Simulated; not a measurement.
# OH2, r2SCAN: a self-consistent calculation at fixed positions

Program: an electronic-structure code (development build), plane waves with its own PAW datasets. The system is an isolated atom, molecule or cluster in a periodic box.

## Input

Lengths are in Å, energies in eV and positions fractional. Keys for the starting density, mixing and convergence are left out.

```yaml
crystal:
  lattice:
    - [8.663539, 0.0, 0.0]
    - [0.0, 8.986315, 0.0]
    - [0.0, 0.0, 8.844077]
  atoms:
    - { symbol: O, position: [0.518871637, 0.535608926, 0.552587925] }
    - { symbol: H, position: [0.45673563, 0.440330296, 0.551931587] }
    - { symbol: H, position: [0.54326437, 0.559669704, 0.447412075] }
kpoints:
  mp_grid: { grid: [1, 1, 1], shift: [0.0, 0.0, 0.0] }
magnetization:
  spin_polarized: false
scf:
  occupations: { method: fermi_dirac }
  lower_state_search: "off"
hamiltonian:
  pseudopotentials: { kind: paw }
  xc: r2scan
basis:
  ecutwfc: 500
```

## Result

- Free energy: -600.2942 eV per cell, -200.0981 eV per atom (its zero depends on the PAW datasets)
- Energy extrapolated to zero smearing: -600.2942 eV per cell
- Valence electrons: 8
- k-points at the start of the run: 1
- Spin: not polarised

Electrons near each atom are the smooth valence density's integral over a sphere (radii in Å: O 0.95, H 0.66). The spheres may overlap, only waves up to 11 Å⁻¹ are summed, and the values aren't ionic charges.

| Atom | Electrons |
|---|---|
| O 1 | 5.93 |
| H 2 | 0.94 |
| H 3 | 1.02 |

Long-wave Fourier components of the smooth valence density, as its integral over the cell times exp(-iG·r), in electrons:

| h k l | d, Å | Re | Im |
|---|---|---|---|
| 0 1 0 | 8.986 | -7.41 | 1.41 |
| 0 0 1 | 8.844 | -7.24 | 2.06 |
| 1 0 0 | 8.664 | -7.52 | 0.75 |
| 0 1 1 | 6.303 | 6.40 | -3.19 |
| 0 1 -1 | 6.303 | 7.03 | 0.65 |
| 1 1 0 | 6.237 | 6.75 | -2.04 |
| 1 -1 0 | 6.237 | 7.21 | 0.63 |
| 1 0 1 | 6.189 | 6.67 | -2.61 |
| 1 0 -1 | 6.189 | 6.97 | 1.27 |
| 1 1 1 | 5.097 | -5.67 | 3.60 |
| 1 1 -1 | 5.097 | -6.57 | 0.07 |
| 1 -1 1 | 5.097 | -6.70 | 1.28 |
| 1 -1 -1 | 5.097 | -6.38 | -2.43 |
| 0 2 0 | 4.493 | 5.91 | -2.41 |

This state isn't known to be the ground state.
